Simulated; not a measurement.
# Se2, PBE: a self-consistent calculation at fixed positions

Program: an electronic-structure code (development build), plane waves with its own PAW datasets. The system is an isolated atom, molecule or cluster in a periodic box.

## Input

Lengths are in Å, energies in eV and positions fractional. Keys for the starting density, mixing and convergence are left out.

```yaml
crystal:
  lattice:
    - [9.489378, 0.0, 0.0]
    - [0.0, 12.078763, 0.0]
    - [0.0, 0.0, 6.722564]
  atoms:
    - { symbol: Se, position: [0.861229, 0.8822, 0.418237] }
    - { symbol: Se, position: [0.94267, 0.093534, 0.373761] }
kpoints:
  mp_grid: { grid: [1, 1, 1], shift: [0.0, 0.0, 0.0] }
magnetization:
  spin_polarized: false
scf:
  occupations: { method: fermi_dirac }
  lower_state_search: "off"
hamiltonian:
  pseudopotentials: { kind: paw }
  xc: pbe
basis:
  ecutwfc: 420
```

## Result

- Free energy: -10935.4169 eV per cell, -5467.7085 eV per atom (its zero depends on the PAW datasets)
- Energy extrapolated to zero smearing: -10935.2783 eV per cell
- Valence electrons: 32
- k-points at the start of the run: 1
- Spin: not polarised

Electrons near each atom are the smooth valence density's integral over a sphere (radii in Å: Se 1.40). The spheres may overlap, only waves up to 11 Å⁻¹ are summed, and the values aren't ionic charges.

| Atom | Electrons |
|---|---|
| Se 1 | 14.53 |
| Se 2 | 14.53 |

Long-wave Fourier components of the smooth valence density, as its integral over the cell times exp(-iG·r), in electrons:

| h k l | d, Å | Re | Im |
|---|---|---|---|
| 0 1 0 | 12.079 | 24.5 | 1.87 |
| 1 0 0 | 9.489 | 24.0 | 17.0 |
| 1 1 0 | 7.462 | 13.9 | 11.5 |
| 1 -1 0 | 7.462 | 23.3 | 14.0 |
| 0 0 1 | 6.723 | -22.9 | -17.5 |
| 0 2 0 | 6.039 | 6.95 | 1.07 |
| 0 1 1 | 5.874 | -18.3 | -16.4 |
| 0 1 -1 | 5.874 | -16.5 | 10.8 |
| 1 0 1 | 5.486 | -8.19 | -26.4 |
| 1 0 -1 | 5.486 | -25.7 | 0.96 |
| 1 2 0 | 5.095 | -0.15 | -0.15 |
| 1 -2 0 | 5.095 | 11.8 | 5.89 |
| 1 1 1 | 4.995 | -4.32 | -18.9 |
| 1 1 -1 | 4.995 | -13.4 | -0.52 |

This state isn't known to be the ground state.
